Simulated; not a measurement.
# Si2LuRh2, LDA: a self-consistent calculation at fixed positions

Program: an electronic-structure code (development build), plane waves with its own PAW datasets. The cell is disordered. It was generated, and needn't be a real material.

## Input

Lengths are in Å, energies in eV and positions fractional. Keys for the starting density, mixing and convergence are left out.

```yaml
crystal:
  lattice:
    - [4.53925, -0.022009, 0.44171]
    - [-0.336515, 4.10282, -0.46047]
    - [1.151575, -0.4784, 4.869745]
  atoms:
    - { symbol: Si, position: [0.748817, 0.342972, 0.308806] }
    - { symbol: Si, position: [0.799779, 0.797745, 0.120208] }
    - { symbol: Lu, position: [0.546518, 0.021534, 0.753434] }
    - { symbol: Rh, position: [0.232801, 0.880515, 0.318454] }
    - { symbol: Rh, position: [0.092845, 0.458779, 0.665348] }
kpoints:
  mp_grid: { grid: [4, 5, 4], shift: [0.5, 0.5, 0.0] }
magnetization:
  spin_polarized: false
scf:
  occupations: { method: fermi_dirac }
  lower_state_search: "off"
hamiltonian:
  pseudopotentials: { kind: paw }
  xc: lda
basis:
  ecutwfc: 420
```

## Result

- Free energy: -28269.0320 eV per cell, -5653.8064 eV per atom (its zero depends on the PAW datasets)
- Energy extrapolated to zero smearing: -28268.9907 eV per cell
- Valence electrons: 67
- k-points at the start of the run: 40
- Spin: not polarised

Electrons near each atom are the smooth valence density's integral over a sphere (radii in Å: Si 1.40, Lu 1.40, Rh 1.40). The spheres may overlap, only waves up to 11 Å⁻¹ are summed, and the values aren't ionic charges.

| Atom | Electrons |
|---|---|
| Si 1 | 3.53 |
| Si 2 | 3.90 |
| Lu 3 | 22.97 |
| Rh 4 | 16.37 |
| Rh 5 | 16.28 |

Long-wave Fourier components of the smooth valence density, as its integral over the cell times exp(-iG·r), in electrons:

| h k l | d, Å | Re | Im |
|---|---|---|---|
| 0 0 1 | 4.661 | -11.5 | 16.4 |
| 1 0 0 | 4.316 | -6.11 | -10.7 |
| 0 1 0 | 4.039 | 16.1 | 3.19 |
| 1 0 1 | 3.810 | -14.0 | -1.51 |
| 0 1 -1 | 3.411 | -9.07 | -1.28 |
| 1 -1 1 | 3.076 | -11.1 | -17.6 |
| 1 -1 0 | 2.990 | -30.3 | 1.50 |
| 1 1 0 | 2.909 | -17.3 | 3.49 |
| 0 1 1 | 2.788 | 13.1 | 0.78 |
| 1 0 -1 | 2.768 | 2.91 | 16.8 |
| 1 1 1 | 2.542 | -13.7 | -26.3 |
| 1 1 -1 | 2.400 | 14.3 | 27.6 |
| 1 0 2 | 2.383 | 12.2 | -2.96 |
| 0 0 2 | 2.331 | -24.1 | -0.51 |

This state isn't known to be the ground state.
